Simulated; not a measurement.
# Co2Sb2S2, revPBE +U: a self-consistent calculation at fixed positions

Program: an electronic-structure code (development build), plane waves with its own PAW datasets. The cell is strained, with displaced atoms. It was generated, and needn't be a real material.

## Input

Lengths are in Å, energies in eV and positions fractional. Keys for the starting density, mixing and convergence are left out.

```yaml
crystal:
  lattice:
    - [4.422665, 0.209538, -0.029987]
    - [0.251634, 5.938931, 0.017265]
    - [-0.022203, 0.010645, 3.642468]
  atoms:
    - { symbol: Co, position: [0.268245, 0.000371, 0.029817] }
    - { symbol: Co, position: [0.727589, 0.51213, 0.504723] }
    - { symbol: Sb, position: [0.044867, 0.388747, 0.049143] }
    - { symbol: Sb, position: [0.971386, 0.864011, 0.523278] }
    - { symbol: S, position: [0.468207, 0.635505, 0.9839] }
    - { symbol: S, position: [0.575478, 0.134042, 0.458093] }
kpoints:
  mp_grid: { grid: [4, 3, 5], shift: [0.0, 0.0, 0.0] }
magnetization:
  spin_polarized: false
scf:
  occupations: { method: tetrahedron }
  lower_state_search: "off"
hamiltonian:
  pseudopotentials: { kind: paw }
  xc: revpbe
  hubbard: { projectors: atomic, sites: [{ species: Co, l: d, u_eff: 2.19 }] }
basis:
  ecutwfc: 420
```

## Result

- Free energy: -25047.2766 eV per cell, -4174.5461 eV per atom (its zero depends on the PAW datasets)
- Valence electrons: 76
- k-points at the start of the run: 31
- Spin: not polarised

Electrons near each atom are the smooth valence density's integral over a sphere (radii in Å: Co 1.39, Sb 1.40, S 1.32). The spheres may overlap, only waves up to 11 Å⁻¹ are summed, and the values aren't ionic charges.

| Atom | Electrons |
|---|---|
| Co 1 | 17.28 |
| Co 2 | 17.53 |
| Sb 3 | 13.40 |
| Sb 4 | 13.45 |
| S 5 | 5.63 |
| S 6 | 5.57 |

Eigenvalues of the Hubbard occupation matrices (for one spin):

- Co 1 3d: 0.70 0.71 0.93 0.94 0.95
- Co 2 3d: 0.72 0.74 0.92 0.94 0.95

Long-wave Fourier components of the smooth valence density, as its integral over the cell times exp(-iG·r), in electrons:

| h k l | d, Å | Re | Im |
|---|---|---|---|
| 0 1 0 | 5.920 | -1.29 | 2.57 |
| 1 0 0 | 4.410 | 10.9 | -0.12 |
| 1 1 0 | 3.699 | -3.01 | -21.8 |
| 0 0 1 | 3.642 | -0.53 | -4.31 |
| 1 -1 0 | 3.394 | 2.21 | -22.9 |
| 0 1 1 | 3.111 | 5.92 | -9.85 |
| 0 1 -1 | 3.093 | 13.0 | -8.87 |
| 0 2 0 | 2.960 | 24.8 | 10.2 |
| 1 0 -1 | 2.827 | 2.81 | -28.7 |
| 1 0 1 | 2.790 | -3.62 | -29.9 |
| 1 1 -1 | 2.604 | -7.46 | -15.7 |
| 1 1 1 | 2.586 | -13.8 | -8.97 |
| 1 2 0 | 2.567 | 0.82 | 17.9 |
| 1 -1 -1 | 2.501 | -11.4 | 9.77 |

This state isn't known to be the ground state.
